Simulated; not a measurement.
# Sr2Mn2F8, r2SCAN: a self-consistent calculation at fixed positions

Program: an electronic-structure code (development build), plane waves with its own PAW datasets. The cell is a known structure type with other elements put in, at an estimated volume. It was generated, and needn't be a real material.

## Input

Lengths are in Å, energies in eV and positions fractional. Keys for the starting density, mixing and convergence are left out.

```yaml
crystal:
  lattice:
    - [4.146809, 0.0, 0.0]
    - [2.073405, -7.420533, 0.0]
    - [0.0, 0.0, -5.898386]
  atoms:
    - { symbol: Sr, position: [0.84416, 0.31168, 0.5459] }
    - { symbol: Sr, position: [0.15584, 0.68832, 0.0459] }
    - { symbol: Mn, position: [0.4159, 0.1682, 0.0] }
    - { symbol: Mn, position: [0.5841, 0.8318, 0.5] }
    - { symbol: F, position: [0.3366, 0.3268, 0.279] }
    - { symbol: F, position: [0.6634, 0.6732, 0.779] }
    - { symbol: F, position: [0.3009, 0.3982, 0.804] }
    - { symbol: F, position: [0.6991, 0.6018, 0.304] }
    - { symbol: F, position: [0.4632, 0.0736, 0.6625] }
    - { symbol: F, position: [0.5368, 0.9264, 0.1625] }
    - { symbol: F, position: [0.9216, 0.1568, 0.981] }
    - { symbol: F, position: [0.0784, 0.8432, 0.481] }
kpoints:
  mp_grid: { grid: [5, 3, 3], shift: [0.0, 0.5, 0.5] }
magnetization:
  spin_polarized: false
scf:
  occupations: { method: fermi_dirac, width: 0.0486 }
  lower_state_search: "off"
hamiltonian:
  pseudopotentials: { kind: paw }
  xc: r2scan
basis:
  ecutwfc: 500
```

## Result

- Free energy: -21407.8029 eV per cell, -1783.9836 eV per atom (its zero depends on the PAW datasets)
- Energy extrapolated to zero smearing: -21407.7217 eV per cell
- Valence electrons: 106
- k-points at the start of the run: 16
- Spin: not polarised

Electrons near each atom are the smooth valence density's integral over a sphere (radii in Å: Sr 1.40, Mn 1.40, F 0.96). The spheres may overlap, only waves up to 11 Å⁻¹ are summed, and the values aren't ionic charges.

| Atom | Electrons |
|---|---|
| Sr 1 | 7.90 |
| Sr 2 | 7.90 |
| Mn 3 | 14.48 |
| Mn 4 | 14.48 |
| F 5 | 6.73 |
| F 6 | 6.73 |
| F 7 | 6.74 |
| F 8 | 6.74 |
| F 9 | 6.74 |
| F 10 | 6.74 |
| F 11 | 6.72 |
| F 12 | 6.72 |

Long-wave Fourier components of the smooth valence density, as its integral over the cell times exp(-iG·r), in electrons:

| h k l | d, Å | Re | Im |
|---|---|---|---|
| 0 1 0 | 7.420 | 9.72 | 0.00 |
| 0 1 1 | 4.617 | 5.73 | -17.9 |
| 0 1 -1 | 4.617 | -5.73 | -17.9 |
| 1 0 0 | 3.994 | -25.2 | 0.00 |
| 1 1 0 | 3.994 | -25.2 | 0.00 |
| 0 2 0 | 3.710 | -20.9 | 0.00 |
| 1 0 1 | 3.307 | -0.20 | -14.2 |
| 1 0 -1 | 3.307 | 0.20 | -14.2 |
| 1 1 1 | 3.307 | 0.20 | 14.2 |
| 1 1 -1 | 3.307 | -0.20 | 14.2 |
| 1 2 0 | 3.178 | 3.70 | 0.00 |
| 1 -1 0 | 3.178 | 3.70 | 0.00 |
| 0 2 1 | 3.141 | 5.96 | -28.4 |
| 0 2 -1 | 3.141 | -5.96 | -28.4 |

This state isn't known to be the ground state.
